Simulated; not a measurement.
# Al2Sc2, a composed functional: a self-consistent calculation at fixed positions

Program: an electronic-structure code (development build), plane waves with its own PAW datasets. The cell is a crystal's, with a point defect. It was generated, and needn't be a real material.

## Input

Lengths are in Å, energies in eV and positions fractional. Keys for the starting density, mixing and convergence are left out.

```yaml
crystal:
  lattice:
    - [6.493042, 0.032471, 0.086796]
    - [0.016235, 3.609379, 0.030674]
    - [0.043398, 0.030674, 3.670882]
  atoms:
    - { symbol: Al, position: [0.985311, 0.005702, 0.034798] }
    - { symbol: Sc, position: [0.496775, 0.003029, 0.044622] }
    - { symbol: Sc, position: [0.232134, 0.530989, 0.52669] }
    - { symbol: Al, position: [0.740858, 0.513456, 0.476818] }
kpoints:
  mp_grid: { grid: [2, 4, 3], shift: [0, 0, 0] }
magnetization:
  spin_polarized: false
scf:
  occupations: { method: fermi_dirac }
hamiltonian:
  pseudopotentials: { kind: paw }
  xc:
    exchange: pbe
    correlation: pbe
    exx: { coeff: 0.196, omega: 0.188 }
basis:
  ecutwfc: 420
```

## Result

The hybrid ran on the mesh above. Its free energy and density were then corrected to a 3×5×5 mesh, by adding the change that a PBE run showed between the two meshes.

- Free energy: -5347.8250 eV per cell, -1336.9562 eV per atom (its zero depends on the PAW datasets)
- Valence electrons: 28
- k-points at the start of the run: 14
- Spin: not polarised

Electrons near each atom are the smooth valence density's integral over a sphere (radii in Å: Al 1.40, Sc 1.40). The spheres may overlap, only waves up to 11 Å⁻¹ are summed, and the values aren't ionic charges.

| Atom | Electrons |
|---|---|
| Al 1 | 1.93 |
| Sc 2 | 9.46 |
| Sc 3 | 9.45 |
| Al 4 | 1.93 |

Long-wave Fourier components of the smooth valence density, as its integral over the cell times exp(-iG·r), in electrons:

| h k l | d, Å | Re | Im |
|---|---|---|---|
| 1 0 0 | 6.491 | -6.45 | -7.33 |
| 0 0 1 | 3.670 | -0.20 | -1.22 |
| 0 1 0 | 3.609 | 0.14 | 1.32 |
| 2 0 0 | 3.246 | 0.15 | -1.15 |
| 1 0 1 | 3.229 | -5.21 | 7.60 |
| 1 1 0 | 3.167 | -5.36 | 5.90 |
| 1 0 -1 | 3.161 | -7.51 | 3.89 |
| 1 -1 0 | 3.142 | -7.74 | 5.40 |
| 0 1 1 | 2.595 | 10.5 | -3.52 |
| 0 1 -1 | 2.552 | 10.7 | 1.21 |
| 2 0 1 | 2.462 | 10.3 | -0.91 |
| 1 1 1 | 2.430 | -6.03 | -3.45 |
| 2 1 0 | 2.424 | 10.3 | 0.27 |
| 2 -1 0 | 2.402 | 9.68 | 2.37 |

This state isn't known to be the ground state.
